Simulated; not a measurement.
# Re2Li4Au6, LDA with spin-orbit coupling: a self-consistent calculation at fixed positions

Program: an electronic-structure code (development build), plane waves with its own PAW datasets. The cell is a known structure type with other elements put in, at an estimated volume. It was generated, and needn't be a real material.

## Input

Lengths are in Å, energies in eV and positions fractional. Keys for the starting density, mixing and convergence are left out.

```yaml
crystal:
  lattice:
    - [5.830228, 0.0, 0.0]
    - [-2.915114, 5.049127, 0.0]
    - [-2.915114, 1.683038, 5.781239]
  atoms:
    - { symbol: Re, position: [0.0, 0.0, 0.0] }
    - { symbol: Re, position: [0.5, 0.5, 0.5] }
    - { symbol: Li, position: [0.312, 0.688, 0.936] }
    - { symbol: Li, position: [0.812, 0.188, 0.436] }
    - { symbol: Li, position: [0.169, 0.831, 0.507] }
    - { symbol: Li, position: [0.669, 0.331, 0.007] }
    - { symbol: Au, position: [0.8971, 0.7369, 0.7653] }
    - { symbol: Au, position: [0.2631, 0.3949, 0.7653] }
    - { symbol: Au, position: [0.6051, 0.1029, 0.7653] }
    - { symbol: Au, position: [0.7631, 0.6029, 0.2653] }
    - { symbol: Au, position: [0.1051, 0.2369, 0.2653] }
    - { symbol: Au, position: [0.3971, 0.8949, 0.2653] }
kpoints:
  mp_grid: { grid: [4, 4, 3], shift: [0.0, 0.0, 0.5] }
magnetization:
  noncollinear: true
  spin_orbit: true
scf:
  occupations: { method: fermi_dirac }
hamiltonian:
  pseudopotentials: { kind: paw_fr }
  xc: lda
basis:
  ecutwfc: 420
```

## Result

- Free energy: -99470.9365 eV per cell, -8289.2447 eV per atom (its zero depends on the PAW datasets)
- Energy extrapolated to zero smearing: -99470.8358 eV per cell
- Valence electrons: 156
- k-points at the start of the run: 17
- Spin: spinor wavefunctions, with every site's spin moment under 0.01 μB

Electrons near each atom are the smooth valence density's integral over a sphere (radii in Å: Re 1.40, Li 1.40, Au 1.40). The spheres may overlap, only waves up to 11 Å⁻¹ are summed, and the values aren't ionic charges.

| Atom | Electrons |
|---|---|
| Re 1 | 14.54 |
| Re 2 | 14.54 |
| Li 3 | 3.74 |
| Li 4 | 3.74 |
| Li 5 | 3.84 |
| Li 6 | 3.84 |
| Au 7 | 18.30 |
| Au 8 | 18.30 |
| Au 9 | 18.30 |
| Au 10 | 18.30 |
| Au 11 | 18.30 |
| Au 12 | 18.30 |

Long-wave Fourier components of the smooth valence density, as its integral over the cell times exp(-iG·r), in electrons:

| h k l | d, Å | Re | Im |
|---|---|---|---|
| 0 1 1 | 4.363 | 22.7 | -3.54 |
| 1 0 -1 | 4.363 | 22.7 | 3.54 |
| 1 -1 0 | 4.363 | 22.7 | -3.54 |
| 1 0 1 | 3.289 | 10.6 | -1.76 |
| 1 -1 -2 | 3.289 | 10.6 | 1.76 |
| 0 1 -1 | 3.289 | 10.6 | 1.76 |
| 1 1 0 | 2.915 | -10.2 | 0.00 |
| 1 -2 -1 | 2.915 | -10.2 | 0.00 |
| 2 -1 -1 | 2.915 | -10.2 | 0.00 |
| 0 0 2 | 2.891 | -44.3 | 15.4 |
| 1 -2 -2 | 2.603 | 51.3 | 4.99 |
| 1 1 1 | 2.603 | -51.3 | 4.99 |
| 1 1 -1 | 2.603 | 51.3 | 4.99 |
| 1 -2 0 | 2.603 | -51.3 | 4.99 |

This state isn't known to be the ground state.
